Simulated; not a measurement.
# Ni4WLi2Co4Ge2, a composed functional: a self-consistent calculation at fixed positions

Program: an electronic-structure code (development build), plane waves with its own PAW datasets. The cell is a stack of two films. It was generated, and needn't be a real material.

## Input

Lengths are in Å, energies in eV and positions fractional. Keys for the starting density, mixing and convergence are left out.

```yaml
crystal:
  lattice:
    - [3.800167, 0.027892, 0.047173]
    - [-1.927833, -3.898073, 0.096247]
    - [0.139419, -0.355986, 11.230999]
  atoms:
    - { symbol: Ni, position: [0.077913, 0.286278, 0.252006] }
    - { symbol: Ni, position: [0.629066, 0.466491, 0.100562] }
    - { symbol: Ni, position: [0.951273, 0.069625, 0.035721] }
    - { symbol: Ni, position: [0.335337, 0.874586, 0.171211] }
    - { symbol: W, position: [0.769526, 0.669461, 0.331702] }
    - { symbol: Li, position: [0.299047, 0.219972, 0.452665] }
    - { symbol: Li, position: [0.901998, 0.520336, 0.727845] }
    - { symbol: Co, position: [0.223525, 0.165481, 0.675359] }
    - { symbol: Co, position: [0.895465, 0.530873, 0.944006] }
    - { symbol: Co, position: [0.904873, 0.486156, 0.527877] }
    - { symbol: Co, position: [0.607957, 0.886496, 0.807629] }
    - { symbol: Ge, position: [0.619095, 0.89107, 0.589556] }
    - { symbol: Ge, position: [0.219796, 0.192549, 0.881949] }
kpoints:
  mp_grid: { grid: [5, 5, 2], shift: [0.0, 0.5, 0.5] }
magnetization:
  spin_polarized: false
scf:
  occupations: { method: fermi_dirac }
  lower_state_search: "off"
hamiltonian:
  pseudopotentials: { kind: paw }
  xc: { exchange: slater, correlation: vwn5 }
basis:
  ecutwfc: 420
```

## Result

- Free energy: -62308.2156 eV per cell, -4792.9397 eV per atom (its zero depends on the PAW datasets)
- Energy extrapolated to zero smearing: -62307.9596 eV per cell
- Valence electrons: 188
- k-points at the start of the run: 25
- Spin: not polarised

Electrons near each atom are the smooth valence density's integral over a sphere (radii in Å: Ni 1.38, W 1.40, Li 1.40, Co 1.39, Ge 1.40). The spheres may overlap, only waves up to 11 Å⁻¹ are summed, and the values aren't ionic charges.

| Atom | Electrons |
|---|---|
| Ni 1 | 17.88 |
| Ni 2 | 18.24 |
| Ni 3 | 18.37 |
| Ni 4 | 17.77 |
| W 5 | 12.29 |
| Li 6 | 3.53 |
| Li 7 | 3.47 |
| Co 8 | 16.88 |
| Co 9 | 17.28 |
| Co 10 | 16.87 |
| Co 11 | 16.80 |
| Ge 12 | 13.26 |
| Ge 13 | 14.00 |

Long-wave Fourier components of the smooth valence density, as its integral over the cell times exp(-iG·r), in electrons:

| h k l | d, Å | Re | Im |
|---|---|---|---|
| 0 0 1 | 11.212 | 26.0 | -1.65 |
| 0 0 2 | 5.606 | 0.04 | -22.1 |
| 0 1 0 | 3.878 | 2.25 | -12.2 |
| 0 1 1 | 3.738 | 7.85 | 11.2 |
| 0 0 3 | 3.737 | -7.85 | 19.0 |
| 0 1 -1 | 3.596 | 3.53 | -23.1 |
| 1 -1 0 | 3.433 | 13.4 | 0.82 |
| 1 0 0 | 3.391 | 19.1 | 10.8 |
| 1 0 1 | 3.292 | 1.40 | -6.94 |
| 0 1 2 | 3.287 | -23.7 | -10.1 |
| 1 -1 -1 | 3.287 | 15.3 | -8.76 |
| 1 -1 1 | 3.278 | 5.26 | -0.77 |
| 1 0 -1 | 3.201 | 6.15 | 7.54 |
| 0 1 -2 | 3.100 | -17.3 | 8.79 |

This state isn't known to be the ground state.
